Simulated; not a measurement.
# Si2Mo2PrC, a composed functional: a self-consistent calculation at fixed positions

Program: an electronic-structure code (development build), plane waves with its own PAW datasets. The cell matches entry 8102954 of the Crystallography Open Database, at 1.018 times its volume per atom.

## Input

Lengths are in Å, energies in eV and positions fractional. Keys for the starting density, mixing and convergence are left out.

```yaml
crystal:
  lattice:
    - [4.23924227, 0.0, 0.0]
    - [0.0, 4.23924227, 0.0]
    - [0.0, 0.0, 5.44183137]
  atoms:
    - { symbol: Si, position: [0.5, 0.5, 0.2788] }
    - { symbol: Si, position: [0.5, 0.5, 0.7212] }
    - { symbol: Mo, position: [0.0, 0.5, 0.0] }
    - { symbol: Mo, position: [0.5, 0.0, 0.0] }
    - { symbol: Pr, position: [0.0, 0.0, 0.5] }
    - { symbol: C, position: [0.0, 0.0, 0.0] }
kpoints:
  mp_grid: { grid: [4, 4, 4], shift: [0.5, 0.5, 0.5] }
magnetization:
  spin_polarized: false
scf:
  occupations: { method: gaussian, width: 0.1398 }
  lower_state_search: "off"
hamiltonian:
  pseudopotentials: { kind: paw }
  xc: { exchange: rpbe, correlation: lyp }
basis:
  ecutwfc: 420
```

## Result

- Free energy: -18393.1109 eV per cell, -3065.5185 eV per atom (its zero depends on the PAW datasets)
- Energy extrapolated to zero smearing: -18393.0334 eV per cell
- Valence electrons: 53
- k-points at the start of the run: 6
- Spin: not polarised

Electrons near each atom are the smooth valence density's integral over a sphere (radii in Å: Si 1.40, Mo 1.40, Pr 1.40, C 1.06). The spheres may overlap, only waves up to 11 Å⁻¹ are summed, and the values aren't ionic charges.

| Atom | Electrons |
|---|---|
| Si 1 | 3.64 |
| Si 2 | 3.64 |
| Mo 3 | 12.94 |
| Mo 4 | 12.94 |
| Pr 5 | 10.44 |
| C 6 | 3.98 |

Long-wave Fourier components of the smooth valence density, as its integral over the cell times exp(-iG·r), in electrons:

| h k l | d, Å | Re | Im |
|---|---|---|---|
| 0 0 1 | 5.442 | 15.7 | 0.00 |
| 0 1 0 | 4.239 | 6.97 | 0.00 |
| 1 0 0 | 4.239 | 6.97 | 0.00 |
| 0 1 1 | 3.344 | -3.31 | 0.00 |
| 0 1 -1 | 3.344 | -3.31 | 0.00 |
| 1 0 1 | 3.344 | -3.31 | 0.00 |
| 1 0 -1 | 3.344 | -3.31 | 0.00 |
| 1 1 0 | 2.998 | -5.30 | 0.00 |
| 1 -1 0 | 2.998 | -5.30 | 0.00 |
| 0 0 2 | 2.721 | 19.2 | 0.00 |
| 1 1 1 | 2.626 | -15.9 | 0.00 |
| 1 1 -1 | 2.626 | -15.9 | 0.00 |
| 1 -1 1 | 2.626 | -15.9 | 0.00 |
| 1 -1 -1 | 2.626 | -15.9 | 0.00 |

This state isn't known to be the ground state.
